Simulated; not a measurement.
# W8Se16, r2SCAN: a self-consistent calculation at fixed positions

Program: an electronic-structure code (development build), plane waves with its own PAW datasets. The cell is disordered. It was generated, and needn't be a real material.

## Input

Lengths are in Å, energies in eV and positions fractional. Keys for the starting density, mixing and convergence are left out.

```yaml
crystal:
  lattice:
    - [7.748125, -0.161992, -1.535857]
    - [0.216001, 8.552764, 0.400299]
    - [-0.544426, -0.196253, 8.005893]
  atoms:
    - { symbol: W, position: [0.389917, 0.475369, 0.15135] }
    - { symbol: W, position: [0.877999, 0.816683, 0.668201] }
    - { symbol: W, position: [0.086214, 0.573906, 0.468768] }
    - { symbol: W, position: [0.727598, 0.57446, 0.010605] }
    - { symbol: W, position: [0.122883, 0.040302, 0.249138] }
    - { symbol: W, position: [0.462635, 0.217349, 0.449413] }
    - { symbol: W, position: [0.988374, 0.179144, 0.554352] }
    - { symbol: W, position: [0.65956, 0.080973, 0.191929] }
    - { symbol: Se, position: [0.01171, 0.364789, 0.177183] }
    - { symbol: Se, position: [0.087927, 0.675076, 0.123908] }
    - { symbol: Se, position: [0.538074, 0.905192, 0.714579] }
    - { symbol: Se, position: [0.802729, 0.438607, 0.659446] }
    - { symbol: Se, position: [0.765414, 0.134219, 0.787276] }
    - { symbol: Se, position: [0.459744, 0.88728, 0.37599] }
    - { symbol: Se, position: [0.192321, 0.885311, 0.934255] }
    - { symbol: Se, position: [0.394572, 0.63585, 0.755857] }
    - { symbol: Se, position: [0.529057, 0.600447, 0.492086] }
    - { symbol: Se, position: [0.533676, 0.356424, 0.777826] }
    - { symbol: Se, position: [0.776251, 0.767451, 0.305177] }
    - { symbol: Se, position: [0.124094, 0.500749, 0.829872] }
    - { symbol: Se, position: [0.094324, 0.209109, 0.926278] }
    - { symbol: Se, position: [0.748415, 0.391864, 0.323999] }
    - { symbol: Se, position: [0.841612, 0.893249, 0.002539] }
    - { symbol: Se, position: [0.388937, 0.10981, 0.870724] }
kpoints:
  mp_grid: { grid: [3, 2, 3], shift: [0.5, 0.5, 0.0] }
magnetization:
  spin_polarized: false
scf:
  occupations: { method: fermi_dirac }
  lower_state_search: "off"
hamiltonian:
  pseudopotentials: { kind: paw }
  xc: r2scan
basis:
  ecutwfc: 500
```

## Result

- Free energy: -170791.3256 eV per cell, -7116.3052 eV per atom (its zero depends on the PAW datasets)
- Energy extrapolated to zero smearing: -170790.8960 eV per cell
- Valence electrons: 368
- k-points at the start of the run: 9
- Spin: not polarised

Electrons near each atom are the smooth valence density's integral over a sphere (radii in Å: W 1.40, Se 1.40). The spheres may overlap, only waves up to 11 Å⁻¹ are summed, and the values aren't ionic charges.

| Atom | Electrons |
|---|---|
| W 1 | 11.86 |
| W 2 | 11.85 |
| W 3 | 11.87 |
| W 4 | 11.95 |
| W 5 | 11.86 |
| W 6 | 11.88 |
| W 7 | 11.83 |
| W 8 | 11.85 |
| Se 9 | 14.99 |
| Se 10 | 15.03 |
| Se 11 | 15.03 |
| Se 12 | 15.07 |
| Se 13 | 15.09 |
| Se 14 | 14.94 |
| Se 15 | 14.96 |
| Se 16 | 15.02 |
| Se 17 | 15.03 |
| Se 18 | 15.12 |
| Se 19 | 14.96 |
| Se 20 | 15.04 |
| Se 21 | 15.06 |
| Se 22 | 15.04 |
| Se 23 | 15.09 |
| Se 24 | 15.02 |

Long-wave Fourier components of the smooth valence density, as its integral over the cell times exp(-iG·r), in electrons:

| h k l | d, Å | Re | Im |
|---|---|---|---|
| 0 1 0 | 8.563 | -13.4 | 0.38 |
| 0 0 1 | 7.749 | 16.7 | 18.5 |
| 1 0 0 | 7.629 | 2.06 | 22.6 |
| 1 0 -1 | 6.319 | 27.7 | -5.56 |
| 0 1 1 | 5.804 | 27.0 | 0.60 |
| 1 1 0 | 5.698 | -5.97 | -4.99 |
| 1 -1 0 | 5.695 | -10.1 | 4.59 |
| 0 1 -1 | 5.690 | 6.28 | -6.45 |
| 1 -1 -1 | 5.123 | 21.3 | -2.32 |
| 1 1 -1 | 5.047 | 4.49 | 7.78 |
| 1 0 1 | 4.844 | 38.1 | -44.6 |
| 0 2 0 | 4.282 | 16.4 | 2.19 |
| 1 1 1 | 4.239 | -5.61 | 37.2 |
| 1 -1 1 | 4.193 | -0.54 | -11.6 |

This state isn't known to be the ground state.
